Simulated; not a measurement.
# In3Dy3Pt3, PBE: a self-consistent calculation at fixed positions

Program: an electronic-structure code (development build), plane waves with its own PAW datasets. The cell is disordered. It was generated, and needn't be a real material.

## Input

Lengths are in Å, energies in eV and positions fractional. Keys for the starting density, mixing and convergence are left out.

```yaml
crystal:
  lattice:
    - [5.404151, -1.120609, -0.572741]
    - [0.685298, 6.535796, -0.283081]
    - [-0.004896, -0.198274, 5.67663]
  atoms:
    - { symbol: In, position: [0.567243, 0.629508, 0.398627] }
    - { symbol: In, position: [0.389513, 0.593759, 0.811364] }
    - { symbol: In, position: [0.935013, 0.471758, 0.629552] }
    - { symbol: Dy, position: [0.064294, 0.748519, 0.264952] }
    - { symbol: Dy, position: [0.282071, 0.226373, 0.398324] }
    - { symbol: Dy, position: [0.721195, 0.328711, 0.049255] }
    - { symbol: Pt, position: [0.18404, 0.231273, 0.8896] }
    - { symbol: Pt, position: [0.524473, 0.91597, 0.111301] }
    - { symbol: Pt, position: [0.585524, 0.971055, 0.673423] }
kpoints:
  mp_grid: { grid: [4, 3, 3], shift: [0.0, 0.5, 0.5] }
magnetization:
  spin_polarized: false
scf:
  occupations: { method: fermi_dirac }
  lower_state_search: "off"
hamiltonian:
  pseudopotentials: { kind: paw }
  xc: pbe
basis:
  ecutwfc: 420
```

## Result

- Free energy: -86169.6618 eV per cell, -9574.4069 eV per atom (its zero depends on the PAW datasets)
- Energy extrapolated to zero smearing: -86168.5128 eV per cell
- Valence electrons: 153
- k-points at the start of the run: 19
- Spin: not polarised

Electrons near each atom are the smooth valence density's integral over a sphere (radii in Å: In 1.40, Dy 1.40, Pt 1.40). The spheres may overlap, only waves up to 11 Å⁻¹ are summed, and the values aren't ionic charges.

| Atom | Electrons |
|---|---|
| In 1 | 11.95 |
| In 2 | 11.80 |
| In 3 | 11.78 |
| Dy 4 | 17.96 |
| Dy 5 | 18.05 |
| Dy 6 | 18.07 |
| Pt 7 | 16.99 |
| Pt 8 | 17.07 |
| Pt 9 | 16.93 |

Long-wave Fourier components of the smooth valence density, as the integral over the cell of the density times exp(-iG·r), in electrons:

| h k l | d, Å | Re | Im |
|---|---|---|---|
| 0 1 0 | 6.523 | -2.76 | -7.88 |
| 0 0 1 | 5.631 | 5.41 | -7.18 |
| 1 0 0 | 5.493 | -21.4 | -8.62 |
| 0 1 -1 | 4.461 | -9.67 | -7.34 |
| 1 -1 0 | 4.433 | -9.63 | 3.77 |
| 1 0 -1 | 4.157 | -1.95 | 12.2 |
| 0 1 1 | 4.089 | 17.5 | -14.6 |
| 1 1 0 | 4.003 | -27.2 | -10.0 |
| 1 0 1 | 3.741 | -5.63 | 2.88 |
| 1 -1 -1 | 3.527 | 13.1 | 5.37 |
| 1 1 -1 | 3.485 | 10.6 | 3.44 |
| 1 -1 1 | 3.441 | -40.5 | 1.56 |
| 0 2 0 | 3.261 | -17.9 | 6.04 |
| 1 1 1 | 3.079 | 23.1 | -14.4 |

This state isn't known to be the ground state. Spin polarisation was switched off, and a magnetic state may lie much lower.
